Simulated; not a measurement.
# Ta2S6Ag2Se, PBE: a self-consistent calculation at fixed positions

Program: an electronic-structure code (development build), plane waves with its own PAW datasets. The cell is a crystal's, with a point defect. It was generated, and needn't be a real material.

## Input

Lengths are in Å, energies in eV and positions fractional. Keys for the starting density, mixing and convergence are left out.

```yaml
crystal:
  lattice:
    - [3.514868, -0.001681, 0.055236]
    - [1.760934, -7.183946, -0.055157]
    - [-0.126796, -0.091231, -8.149303]
  atoms:
    - { symbol: Ta, position: [0.294537, 0.479174, 0.728478] }
    - { symbol: Ta, position: [0.742253, 0.55765, 0.248166] }
    - { symbol: S, position: [0.878163, 0.217257, 0.78185] }
    - { symbol: S, position: [0.035962, 0.790445, 0.225515] }
    - { symbol: Ag, position: [0.990853, 0.988123, 0.517043] }
    - { symbol: Ag, position: [0.96931, 0.987254, 0.992781] }
    - { symbol: S, position: [0.64342, 0.650302, 0.56866] }
    - { symbol: S, position: [0.341833, 0.326422, 0.069736] }
    - { symbol: S, position: [0.322654, 0.370337, 0.419341] }
    - { symbol: S, position: [0.65957, 0.674279, 0.936953] }
    - { symbol: Se, position: [0.649342, 0.906573, 0.775165] }
kpoints:
  mp_grid: { grid: [5, 3, 3], shift: [0.5, 0.0, 0.5] }
magnetization:
  spin_polarized: false
scf:
  occupations: { method: fermi_dirac }
  lower_state_search: "off"
hamiltonian:
  pseudopotentials: { kind: paw }
  xc: pbe
basis:
  ecutwfc: 420
```

## Result

- Free energy: -45927.5012 eV per cell, -4175.2274 eV per atom (its zero depends on the PAW datasets)
- Energy extrapolated to zero smearing: -45927.4391 eV per cell
- Valence electrons: 116
- k-points at the start of the run: 23
- Spin: not polarised

Electrons near each atom are the smooth valence density's integral over a sphere (radii in Å: Ta 1.40, S 1.32, Ag 1.40, Se 1.40). The spheres may overlap, only waves up to 11 Å⁻¹ are summed, and the values aren't ionic charges.

| Atom | Electrons |
|---|---|
| Ta 1 | 11.04 |
| Ta 2 | 11.15 |
| S 3 | 5.46 |
| S 4 | 5.63 |
| Ag 5 | 17.92 |
| Ag 6 | 18.42 |
| S 7 | 5.52 |
| S 8 | 5.15 |
| S 9 | 5.34 |
| S 10 | 5.52 |
| Se 11 | 15.54 |

Long-wave Fourier components of the smooth valence density, as its integral over the cell times exp(-iG·r), in electrons:

| h k l | d, Å | Re | Im |
|---|---|---|---|
| 0 0 1 | 8.145 | 3.13 | 16.8 |
| 0 1 0 | 7.182 | 16.5 | 13.7 |
| 0 1 1 | 5.449 | 4.30 | 14.7 |
| 0 1 -1 | 5.327 | 5.42 | -12.8 |
| 0 0 2 | 4.072 | 3.05 | 0.05 |
| 0 2 0 | 3.591 | 34.6 | 12.8 |
| 0 1 2 | 3.578 | 26.6 | -2.08 |
| 0 1 -2 | 3.508 | 26.6 | -8.53 |
| 1 1 0 | 3.414 | 13.7 | 10.9 |
| 1 0 0 | 3.412 | 16.5 | 14.2 |
| 0 2 1 | 3.314 | -13.4 | 9.15 |
| 0 2 -1 | 3.259 | 6.93 | -6.15 |
| 1 0 -1 | 3.188 | 2.08 | 11.7 |
| 1 1 -1 | 3.177 | 6.32 | 5.60 |

This state isn't known to be the ground state.
